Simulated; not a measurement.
# Fe2C2O6, PBE +U: a self-consistent calculation at fixed positions

Program: an electronic-structure code (development build), plane waves with its own PAW datasets. The cell matches entry 9015685 of the Crystallography Open Database, at 1.042 times its volume per atom.

## Input

Lengths are in Å, energies in eV and positions fractional. Keys for the starting density, mixing and convergence are left out.

```yaml
crystal:
  lattice:
    - [2.20148741, 1.27103329, 4.22319597]
    - [-2.20148741, 1.27103329, 4.22319597]
    - [0.0, -2.54205644, 4.22319597]
  atoms:
    - { symbol: Fe, position: [0.0, 0.0, 0.0] }
    - { symbol: Fe, position: [0.5, 0.5, 0.5] }
    - { symbol: C, position: [0.25, 0.25, 0.25] }
    - { symbol: C, position: [0.75, 0.75, 0.75] }
    - { symbol: O, position: [0.5401, 0.9599, 0.25] }
    - { symbol: O, position: [0.25, 0.5401, 0.9599] }
    - { symbol: O, position: [0.9599, 0.25, 0.5401] }
    - { symbol: O, position: [0.4599, 0.0401, 0.75] }
    - { symbol: O, position: [0.75, 0.4599, 0.0401] }
    - { symbol: O, position: [0.0401, 0.75, 0.4599] }
kpoints:
  mp_grid: { grid: [5, 5, 5], shift: [0.0, 0.0, 0.0] }
magnetization:
  spin_polarized: true
scf:
  occupations: { method: fermi_dirac, width: 0.034 }
hamiltonian:
  pseudopotentials: { kind: paw }
  xc: pbe
  hubbard:
    projectors: all-electron-ortho-atomic
    sites:
      - { species: Fe, l: d, u_eff: 2.29 }
      - { species: O, l: p, u_eff: 3.93 }
basis:
  ecutwfc: 420
```

## Result

- Free energy: -12849.0269 eV per cell, -1284.9027 eV per atom (its zero depends on the PAW datasets)
- Energy extrapolated to zero smearing: -12849.0269 eV per cell
- Valence electrons: 76
- k-points at the start of the run: 19
- Spin: collinear, with every site's spin moment under 0.01 μB

Electrons near each atom are the smooth valence density's integral over a sphere (radii in Å: Fe 1.40, C 1.06, O 0.95). The spheres may overlap, only waves up to 11 Å⁻¹ are summed, and the values aren't ionic charges.

| Atom | Electrons |
|---|---|
| Fe 1 | 17.26 |
| Fe 2 | 17.26 |
| C 3 | 6.05 |
| C 4 | 6.05 |
| O 5 | 6.14 |
| O 6 | 6.14 |
| O 7 | 6.14 |
| O 8 | 6.14 |
| O 9 | 6.14 |
| O 10 | 6.14 |

Long-wave Fourier components of the smooth valence density, as its integral over the cell times exp(-iG·r), in electrons:

| h k l | d, Å | Re | Im |
|---|---|---|---|
| 1 0 1 | 3.267 | 14.8 | 0.00 |
| 1 1 0 | 3.267 | 14.8 | 0.00 |
| 0 1 1 | 3.267 | 14.8 | 0.00 |
| 1 1 2 | 2.437 | 26.8 | 0.00 |
| 1 2 1 | 2.437 | 26.8 | 0.00 |
| 2 1 1 | 2.437 | 26.8 | 0.00 |
| 0 1 -1 | 2.201 | 11.5 | 0.00 |
| 1 0 -1 | 2.201 | 11.5 | 0.00 |
| 1 -1 0 | 2.201 | 11.5 | 0.00 |
| 2 2 2 | 2.112 | -4.35 | 0.00 |
| 1 0 2 | 1.952 | 14.3 | 0.00 |
| 0 1 2 | 1.952 | -14.3 | 0.00 |
| 0 2 1 | 1.952 | 14.3 | 0.00 |
| 1 2 0 | 1.952 | -14.3 | 0.00 |

This state isn't known to be the ground state.
